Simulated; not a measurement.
# Ru4Ho2, PBE: a self-consistent calculation at fixed positions

Program: an electronic-structure code (development build), plane waves with its own PAW datasets. The cell is a known structure type with other elements put in, then strained and with its atoms displaced. It was generated, and needn't be a real material.

## Input

Lengths are in Å, energies in eV and positions fractional. Keys for the starting density, mixing and convergence are left out.

```yaml
crystal:
  lattice:
    - [-0.010651, 3.97661, 3.880067]
    - [3.735148, 0.133963, 3.735452]
    - [3.802075, 3.898924, 0.067035]
  atoms:
    - { symbol: Ru, position: [0.687004, 0.608336, 0.570381] }
    - { symbol: Ru, position: [0.123645, 0.625315, 0.637614] }
    - { symbol: Ru, position: [0.625733, 0.621653, 0.144918] }
    - { symbol: Ru, position: [0.616158, 0.169325, 0.562436] }
    - { symbol: Ho, position: [0.007416, 0.99975, 0.994857] }
    - { symbol: Ho, position: [0.264812, 0.226157, 0.282276] }
kpoints:
  mp_grid: { grid: [4, 4, 4], shift: [0.5, 0.0, 0.0] }
magnetization:
  spin_polarized: false
scf:
  occupations: { method: fermi_dirac }
  lower_state_search: "off"
hamiltonian:
  pseudopotentials: { kind: paw }
  xc: pbe
basis:
  ecutwfc: 420
```

## Result

- Free energy: -46148.8644 eV per cell, -7691.4774 eV per atom (its zero depends on the PAW datasets)
- Energy extrapolated to zero smearing: -46148.1700 eV per cell
- Valence electrons: 106
- k-points at the start of the run: 32
- Spin: not polarised

Electrons near each atom are the smooth valence density's integral over a sphere (radii in Å: Ru 1.40, Ho 1.40). The spheres may overlap, only waves up to 11 Å⁻¹ are summed, and the values aren't ionic charges.

| Atom | Electrons |
|---|---|
| Ru 1 | 15.23 |
| Ru 2 | 15.16 |
| Ru 3 | 15.35 |
| Ru 4 | 15.36 |
| Ho 5 | 19.05 |
| Ho 6 | 19.09 |

Long-wave Fourier components of the smooth valence density, as its integral over the cell times exp(-iG·r), in electrons:

| h k l | d, Å | Re | Im |
|---|---|---|---|
| 1 0 0 | 4.482 | 1.13 | 2.62 |
| 1 1 1 | 4.464 | 1.02 | -0.57 |
| 0 0 1 | 4.364 | -9.98 | -6.04 |
| 0 1 0 | 4.261 | -2.24 | -2.03 |
| 1 0 1 | 3.866 | 7.56 | 5.43 |
| 0 1 1 | 3.773 | 3.97 | 2.33 |
| 1 1 0 | 3.769 | -0.58 | -1.39 |
| 2 1 1 | 2.777 | 25.3 | 0.67 |
| 1 1 2 | 2.721 | 23.9 | -2.11 |
| 1 0 -1 | 2.695 | 22.3 | -10.1 |
| 1 -1 0 | 2.679 | 23.9 | -10.9 |
| 1 2 1 | 2.639 | 24.6 | -1.87 |
| 0 1 -1 | 2.627 | 25.3 | 6.55 |
| 2 1 2 | 2.363 | 12.7 | -26.6 |

This state isn't known to be the ground state.
